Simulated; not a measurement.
# Co5Y, PBE: a self-consistent calculation at fixed positions

Program: an electronic-structure code (development build), plane waves with its own PAW datasets. The cell is strained, with displaced atoms. It was generated, and needn't be a real material.

## Input

Lengths are in Å, energies in eV and positions fractional. Keys for the starting density, mixing and convergence are left out.

```yaml
crystal:
  lattice:
    - [4.831238, -0.009536, -0.168436]
    - [-2.423878, 4.28173, 0.166317]
    - [-0.135512, 0.07627, 3.894794]
  atoms:
    - { symbol: Co, position: [0.350362, 0.656924, 0.950996] }
    - { symbol: Co, position: [0.680608, 0.360007, 0.9948] }
    - { symbol: "Y", position: [0.042395, 0.020473, 0.013493] }
    - { symbol: Co, position: [0.482411, 0.985428, 0.476634] }
    - { symbol: Co, position: [0.505518, 0.552529, 0.511302] }
    - { symbol: Co, position: [0.002797, 0.493721, 0.464458] }
kpoints:
  mp_grid: { grid: [4, 4, 5], shift: [0.0, 0.5, 0.5] }
magnetization:
  spin_polarized: false
scf:
  occupations: { method: fermi_dirac }
  lower_state_search: "off"
hamiltonian:
  pseudopotentials: { kind: paw }
  xc: pbe
basis:
  ecutwfc: 420
```

## Result

- Free energy: -29478.7887 eV per cell, -4913.1315 eV per atom (its zero depends on the PAW datasets)
- Energy extrapolated to zero smearing: -29478.5813 eV per cell
- Valence electrons: 96
- k-points at the start of the run: 40
- Spin: not polarised

Electrons near each atom are the smooth valence density's integral over a sphere (radii in Å: Co 1.39, Y 1.40). The spheres may overlap, only waves up to 11 Å⁻¹ are summed, and the values aren't ionic charges.

| Atom | Electrons |
|---|---|
| Co 1 | 17.25 |
| Co 2 | 16.97 |
| Y 3 | 9.04 |
| Co 4 | 17.07 |
| Co 5 | 17.27 |
| Co 6 | 17.09 |

Long-wave Fourier components of the smooth valence density, as its integral over the cell times exp(-iG·r), in electrons:

| h k l | d, Å | Re | Im |
|---|---|---|---|
| 0 1 0 | 4.274 | -23.8 | 5.44 |
| 1 -1 0 | 4.204 | -19.1 | 4.24 |
| 1 0 0 | 4.197 | -22.0 | -1.86 |
| 0 0 1 | 3.885 | -7.36 | -0.03 |
| 1 -1 -1 | 2.974 | 11.7 | -8.49 |
| 0 1 1 | 2.932 | -0.95 | -7.73 |
| 1 0 -1 | 2.912 | 2.84 | 6.15 |
| 0 1 -1 | 2.821 | 5.05 | -2.31 |
| 1 0 1 | 2.794 | 7.11 | -3.01 |
| 1 -1 1 | 2.747 | 4.37 | -1.32 |
| 1 -2 0 | 2.455 | 16.6 | -6.65 |
| 1 1 0 | 2.451 | 13.9 | -11.3 |
| 2 -1 0 | 2.411 | 14.5 | -5.25 |
| 1 -2 -1 | 2.143 | 29.8 | 4.68 |

This state isn't known to be the ground state.
